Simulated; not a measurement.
# Os4Ba2Zn8, r2SCAN: a self-consistent calculation at fixed positions

Program: an electronic-structure code (development build), plane waves with its own PAW datasets. The cell is a known structure type with other elements put in, at an estimated volume. It was generated, and needn't be a real material.

## Input

Lengths are in Å, energies in eV and positions fractional. Keys for the starting density, mixing and convergence are left out.

```yaml
crystal:
  lattice:
    - [7.532399, 0.0, 0.0]
    - [0.0, 7.532399, 0.0]
    - [0.0, 0.0, 4.014928]
  atoms:
    - { symbol: Os, position: [0.27762, 0.27762, 0.0] }
    - { symbol: Os, position: [0.22238, 0.77762, 0.5] }
    - { symbol: Os, position: [0.72238, 0.72238, 0.0] }
    - { symbol: Os, position: [0.77762, 0.22238, 0.5] }
    - { symbol: Ba, position: [0.0, 0.0, 0.0] }
    - { symbol: Ba, position: [0.5, 0.5, 0.5] }
    - { symbol: Zn, position: [0.84349, 0.4097, 0.0] }
    - { symbol: Zn, position: [0.0903, 0.34349, 0.5] }
    - { symbol: Zn, position: [0.15651, 0.5903, 0.0] }
    - { symbol: Zn, position: [0.9097, 0.65651, 0.5] }
    - { symbol: Zn, position: [0.34349, 0.0903, 0.5] }
    - { symbol: Zn, position: [0.5903, 0.15651, 0.0] }
    - { symbol: Zn, position: [0.65651, 0.9097, 0.5] }
    - { symbol: Zn, position: [0.4097, 0.84349, 0.0] }
kpoints:
  mp_grid: { grid: [3, 3, 5], shift: [0.0, 0.0, 0.5] }
magnetization:
  spin_polarized: false
scf:
  occupations: { method: fermi_dirac, width: 0.0268 }
  lower_state_search: "off"
hamiltonian:
  pseudopotentials: { kind: paw }
  xc: r2scan
basis:
  ecutwfc: 500
```

## Result

- Free energy: -84118.7127 eV per cell, -6008.4795 eV per atom (its zero depends on the PAW datasets)
- Energy extrapolated to zero smearing: -84118.6982 eV per cell
- Valence electrons: 180
- k-points at the start of the run: 9
- Spin: not polarised

Electrons near each atom are the smooth valence density's integral over a sphere (radii in Å: Os 1.40, Ba 1.40, Zn 1.40). The spheres may overlap, only waves up to 11 Å⁻¹ are summed, and the values aren't ionic charges.

| Atom | Electrons |
|---|---|
| Os 1 | 15.11 |
| Os 2 | 15.11 |
| Os 3 | 15.11 |
| Os 4 | 15.11 |
| Ba 5 | 7.60 |
| Ba 6 | 7.60 |
| Zn 7 | 11.67 |
| Zn 8 | 11.67 |
| Zn 9 | 11.67 |
| Zn 10 | 11.67 |
| Zn 11 | 11.67 |
| Zn 12 | 11.67 |
| Zn 13 | 11.67 |
| Zn 14 | 11.67 |

Long-wave Fourier components of the smooth valence density, as its integral over the cell times exp(-iG·r), in electrons:

| h k l | d, Å | Re | Im |
|---|---|---|---|
| 1 1 0 | 5.326 | -23.9 | 0.00 |
| 1 -1 0 | 5.326 | -23.9 | 0.00 |
| 0 2 0 | 3.766 | -30.9 | 0.00 |
| 2 0 0 | 3.766 | -30.9 | 0.00 |
| 0 1 1 | 3.543 | -8.97 | 0.00 |
| 0 1 -1 | 3.543 | -8.97 | 0.00 |
| 1 0 1 | 3.543 | -8.97 | 0.00 |
| 1 0 -1 | 3.543 | -8.97 | 0.00 |
| 1 2 0 | 3.369 | 4.41 | 0.00 |
| 1 -2 0 | 3.369 | -4.41 | 0.00 |
| 2 1 0 | 3.369 | 4.41 | 0.00 |
| 2 -1 0 | 3.369 | -4.41 | 0.00 |
| 1 1 1 | 3.206 | -6.70 | 0.00 |
| 1 1 -1 | 3.206 | -6.70 | 0.00 |

This state isn't known to be the ground state.
